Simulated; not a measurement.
# Mg2Dy4Si4, r2SCAN: a self-consistent calculation at fixed positions

Program: an electronic-structure code (development build), plane waves with its own PAW datasets. The cell matches entry 1536974 of the Crystallography Open Database, at 1.034 times its volume per atom.

## Input

Lengths are in Å, energies in eV and positions fractional. Keys for the starting density, mixing and convergence are left out.

```yaml
crystal:
  lattice:
    - [7.219558, 0.0, 0.0]
    - [0.0, 7.219558, 0.0]
    - [0.0, 0.0, 4.238286]
  atoms:
    - { symbol: Mg, position: [0.0, 0.0, 0.0] }
    - { symbol: Mg, position: [0.5, 0.5, 0.0] }
    - { symbol: Dy, position: [0.1782, 0.6782, 0.5] }
    - { symbol: Dy, position: [0.3218, 0.1782, 0.5] }
    - { symbol: Dy, position: [0.8218, 0.3218, 0.5] }
    - { symbol: Dy, position: [0.6782, 0.8218, 0.5] }
    - { symbol: Si, position: [0.38163, 0.88163, 0.0] }
    - { symbol: Si, position: [0.11837, 0.38163, 0.0] }
    - { symbol: Si, position: [0.61837, 0.11837, 0.0] }
    - { symbol: Si, position: [0.88163, 0.61837, 0.0] }
kpoints:
  mp_grid: { grid: [3, 3, 4], shift: [0.0, 0.0, 0.5] }
magnetization:
  spin_polarized: false
scf:
  occupations: { method: fermi_dirac }
  lower_state_search: standard
hamiltonian:
  pseudopotentials: { kind: paw }
  xc: r2scan
basis:
  ecutwfc: 500
```

## Result

- Free energy: -48869.8317 eV per cell, -4886.9832 eV per atom (its zero depends on the PAW datasets)
- Energy extrapolated to zero smearing: -48869.2289 eV per cell
- Valence electrons: 116
- k-points at the start of the run: 18 (the crystal's symmetry wasn't imposed)
- Spin: not polarised

Electrons near each atom are the smooth valence density's integral over a sphere (radii in Å: Mg 1.40, Dy 1.40, Si 1.40). The spheres may overlap, only waves up to 11 Å⁻¹ are summed, and the values aren't ionic charges.

| Atom | Electrons |
|---|---|
| Mg 1 | 8.92 |
| Mg 2 | 8.92 |
| Dy 3 | 17.84 |
| Dy 4 | 17.84 |
| Dy 5 | 17.84 |
| Dy 6 | 17.84 |
| Si 7 | 3.41 |
| Si 8 | 3.41 |
| Si 9 | 3.41 |
| Si 10 | 3.41 |

Long-wave Fourier components of the smooth valence density, as its integral over the cell times exp(-iG·r), in electrons:

| h k l | d, Å | Re | Im |
|---|---|---|---|
| 1 1 0 | 5.105 | -1.17 | 0.00 |
| 1 -1 0 | 5.105 | -1.17 | 0.00 |
| 0 0 1 | 4.238 | -36.7 | 0.00 |
| 0 2 0 | 3.610 | -19.2 | 0.00 |
| 2 0 0 | 3.610 | -19.2 | 0.00 |
| 1 1 1 | 3.261 | 21.9 | 0.00 |
| 1 1 -1 | 3.261 | 21.9 | 0.00 |
| 1 -1 1 | 3.261 | 21.9 | 0.00 |
| 1 -1 -1 | 3.261 | 21.9 | 0.00 |
| 1 2 0 | 3.229 | -33.6 | 0.00 |
| 1 -2 0 | 3.229 | 33.6 | 0.00 |
| 2 1 0 | 3.229 | 33.6 | 0.00 |
| 2 -1 0 | 3.229 | -33.6 | 0.00 |
| 0 2 1 | 2.748 | 43.0 | 0.00 |

This state isn't known to be the ground state.
